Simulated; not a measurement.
# TaV4, a composed functional: a self-consistent calculation at fixed positions

Program: an electronic-structure code (development build), plane waves with its own PAW datasets. The system is an isolated atom, molecule or cluster in a periodic box.

## Input

Lengths are in Å, energies in eV and positions fractional. Keys for the starting density, mixing and convergence are left out.

```yaml
crystal:
  lattice:
    - [14.657159, 0.0, 0.0]
    - [0.0, 14.657159, 0.0]
    - [0.0, 0.0, 14.657159]
  atoms:
    - { symbol: Ta, position: [0.5, 0.5, 0.5] }
    - { symbol: V, position: [0.559511036, 0.321466891, 0.440488964], spin: 2 }
    - { symbol: V, position: [0.440488964, 0.321466891, 0.559511036], spin: 2 }
    - { symbol: V, position: [0.559511036, 0.440488964, 0.321466891], spin: 2 }
    - { symbol: V, position: [0.321466891, 0.440488964, 0.559511036], spin: 2 }
kpoints:
  mp_grid: { grid: [1, 1, 1], shift: [0.0, 0.0, 0.0] }
magnetization:
  spin_polarized: true
scf:
  occupations: { method: methfessel_paxton, width: 0.0111 }
hamiltonian:
  pseudopotentials: { kind: paw }
  xc: { exchange: { slater: 0.53, rpbe: 0.47 }, correlation: lyp }
total_charge: -1
basis:
  ecutwfc: 420
```

## Result

- Free energy: -21230.1459 eV per cell, -4246.0292 eV per atom (its zero depends on the PAW datasets)
- Energy extrapolated to zero smearing: -21230.1459 eV per cell
- Valence electrons: 66
- k-points at the start of the run: 1
- Spin: collinear
- Total spin moment of the cell: about 6.0 μB

Electrons near each atom are the smooth valence density's integral over a sphere (radii in Å: Ta 1.40, V 1.40). The spheres may overlap, only waves up to 11 Å⁻¹ are summed, and the values aren't ionic charges. The spin moments are the program's own, from other spheres that don't overlap.

| Atom | Electrons | Spin moment, μB |
|---|---|---|
| Ta 1 | 10.84 | 0.58 |
| V 2 | 11.92 | -0.88 |
| V 3 | 11.92 | -0.88 |
| V 4 | 11.82 | 2.49 |
| V 5 | 11.82 | 2.49 |

Long-wave Fourier components of the smooth valence density, as its integral over the cell times exp(-iG·r), in electrons:

| h k l | d, Å | Re | Im |
|---|---|---|---|
| 0 0 1 | 14.657 | -54.1 | -6.87 |
| 0 1 0 | 14.657 | -47.8 | -32.5 |
| 1 0 0 | 14.657 | -54.1 | -6.87 |
| 0 1 1 | 10.364 | 35.8 | 33.4 |
| 0 1 -1 | 10.364 | 40.7 | 21.0 |
| 1 0 1 | 10.364 | 55.6 | 17.0 |
| 1 0 -1 | 10.364 | 32.5 | 0.00 |
| 1 1 0 | 10.364 | 35.8 | 33.4 |
| 1 -1 0 | 10.364 | 40.7 | -21.0 |
| 1 1 1 | 8.462 | -33.0 | -43.8 |
| 1 1 -1 | 8.462 | -21.3 | -16.8 |
| 1 -1 1 | 8.462 | -45.2 | 13.1 |
| 1 -1 -1 | 8.462 | -21.3 | 16.8 |
| 0 0 2 | 7.329 | 30.2 | 1.30 |

A later search on this cell and these settings reached a state 39 meV per atom lower, so the state above isn't the ground state.
